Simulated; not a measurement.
# Sc4Ga4Au2, r2SCAN: a self-consistent calculation at fixed positions

Program: an electronic-structure code (development build), plane waves with its own PAW datasets. The cell is a known structure type with other elements put in, at an estimated volume. It was generated, and needn't be a real material.

## Input

Lengths are in Å, energies in eV and positions fractional. Keys for the starting density, mixing and convergence are left out.

```yaml
crystal:
  lattice:
    - [7.304219, 0.0, 0.0]
    - [0.0, 7.304219, 0.0]
    - [0.0, 0.0, 3.996773]
  atoms:
    - { symbol: Sc, position: [0.17314, 0.67314, 0.5] }
    - { symbol: Sc, position: [0.32686, 0.17314, 0.5] }
    - { symbol: Sc, position: [0.82686, 0.32686, 0.5] }
    - { symbol: Sc, position: [0.67314, 0.82686, 0.5] }
    - { symbol: Ga, position: [0.37478, 0.87478, 0.0] }
    - { symbol: Ga, position: [0.12522, 0.37478, 0.0] }
    - { symbol: Ga, position: [0.62522, 0.12522, 0.0] }
    - { symbol: Ga, position: [0.87478, 0.62522, 0.0] }
    - { symbol: Au, position: [0.0, 0.0, 0.0] }
    - { symbol: Au, position: [0.5, 0.5, 0.0] }
kpoints:
  mp_grid: { grid: [3, 3, 5], shift: [0.5, 0.5, 0.0] }
magnetization:
  spin_polarized: false
scf:
  occupations: { method: fermi_dirac }
  lower_state_search: "off"
hamiltonian:
  pseudopotentials: { kind: paw }
  xc: r2scan
basis:
  ecutwfc: 500
```

## Result

- Free energy: -50056.5235 eV per cell, -5005.6523 eV per atom (its zero depends on the PAW datasets)
- Energy extrapolated to zero smearing: -50056.3959 eV per cell
- Valence electrons: 134
- k-points at the start of the run: 9
- Spin: not polarised

Electrons near each atom are the smooth valence density's integral over a sphere (radii in Å: Sc 1.40, Ga 1.40, Au 1.40). The spheres may overlap, only waves up to 11 Å⁻¹ are summed, and the values aren't ionic charges.

| Atom | Electrons |
|---|---|
| Sc 1 | 9.30 |
| Sc 2 | 9.30 |
| Sc 3 | 9.30 |
| Sc 4 | 9.30 |
| Ga 5 | 12.13 |
| Ga 6 | 12.13 |
| Ga 7 | 12.13 |
| Ga 8 | 12.13 |
| Au 9 | 17.72 |
| Au 10 | 17.72 |

Long-wave Fourier components of the smooth valence density, as its integral over the cell times exp(-iG·r), in electrons:

| h k l | d, Å | Re | Im |
|---|---|---|---|
| 1 1 0 | 5.165 | 1.89 | 0.00 |
| 1 -1 0 | 5.165 | 1.89 | 0.00 |
| 0 0 1 | 3.997 | 39.4 | 0.00 |
| 0 2 0 | 3.652 | 10.7 | 0.00 |
| 2 0 0 | 3.652 | 10.7 | 0.00 |
| 1 2 0 | 3.267 | 7.71 | 0.00 |
| 1 -2 0 | 3.267 | -7.71 | 0.00 |
| 2 1 0 | 3.267 | -7.71 | 0.00 |
| 2 -1 0 | 3.267 | 7.71 | 0.00 |
| 1 1 1 | 3.161 | 11.6 | 0.00 |
| 1 1 -1 | 3.161 | 11.6 | 0.00 |
| 1 -1 1 | 3.161 | 11.6 | 0.00 |
| 1 -1 -1 | 3.161 | 11.6 | 0.00 |
| 0 2 1 | 2.696 | 33.8 | 0.00 |

This state isn't known to be the ground state.
